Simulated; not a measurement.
# V2O2Cl2, a composed functional: a self-consistent calculation at fixed positions

Program: an electronic-structure code (development build), plane waves with its own PAW datasets. The cell is a known structure type with other elements put in, then strained and with its atoms displaced. It was generated, and needn't be a real material.

## Input

Lengths are in Å, energies in eV and positions fractional. Keys for the starting density, mixing and convergence are left out.

```yaml
crystal:
  lattice:
    - [3.738648, 0.047056, 0.032749]
    - [0.042133, 3.329743, -0.065292]
    - [0.07309, -0.162748, 7.985284]
  atoms:
    - { symbol: V, position: [0.262324, 0.24426, 0.100417] }
    - { symbol: V, position: [0.743666, 0.757034, 0.89854] }
    - { symbol: O, position: [0.254515, 0.757166, 0.965811] }
    - { symbol: O, position: [0.76707, 0.216835, 0.027248] }
    - { symbol: Cl, position: [0.263623, 0.749027, 0.337745] }
    - { symbol: Cl, position: [0.747387, 0.24667, 0.677297] }
kpoints:
  mp_grid: { grid: [3, 4, 1], shift: [0, 0, 0] }
magnetization:
  spin_polarized: false
scf:
  occupations: { method: fermi_dirac }
hamiltonian:
  pseudopotentials: { kind: paw }
  xc:
    exchange: pbe
    correlation: pbe
    exx: { coeff: 0.114, omega: 0.145 }
basis:
  ecutwfc: 420
```

## Result

The hybrid ran on the mesh above. Its free energy and density were then corrected to a 5×5×3 mesh, by adding the change that a PBE run showed between the two meshes.

- Free energy: -9121.5859 eV per cell, -1520.2643 eV per atom (its zero depends on the PAW datasets)
- Valence electrons: 52
- k-points at the start of the run: 7
- Spin: not polarised

Electrons near each atom are the smooth valence density's integral over a sphere (radii in Å: V 1.40, O 0.95, Cl 1.28). The spheres may overlap, only waves up to 11 Å⁻¹ are summed, and the values aren't ionic charges.

| Atom | Electrons |
|---|---|
| V 1 | 12.72 |
| V 2 | 13.01 |
| O 3 | 5.84 |
| O 4 | 5.86 |
| Cl 5 | 6.20 |
| Cl 6 | 6.24 |

Long-wave Fourier components of the smooth valence density, as its integral over the cell times exp(-iG·r), in electrons:

| h k l | d, Å | Re | Im |
|---|---|---|---|
| 0 0 1 | 7.979 | 24.3 | 0.58 |
| 0 0 2 | 3.990 | 10.2 | 0.96 |
| 1 0 0 | 3.737 | -1.20 | 0.01 |
| 1 0 1 | 3.409 | -16.2 | 0.64 |
| 1 0 -1 | 3.360 | 15.4 | 0.01 |
| 0 1 0 | 3.327 | 1.96 | 0.10 |
| 0 1 -1 | 3.116 | 6.85 | -0.30 |
| 0 1 1 | 3.028 | -3.55 | -0.27 |
| 1 0 2 | 2.753 | -6.41 | -0.59 |
| 1 0 -2 | 2.703 | 6.73 | -0.35 |
| 0 0 3 | 2.660 | 7.79 | -0.44 |
| 0 1 -2 | 2.607 | 22.9 | 0.50 |
| 1 1 0 | 2.517 | -1.45 | 0.33 |
| 0 1 2 | 2.506 | -19.7 | 0.06 |

This state isn't known to be the ground state.
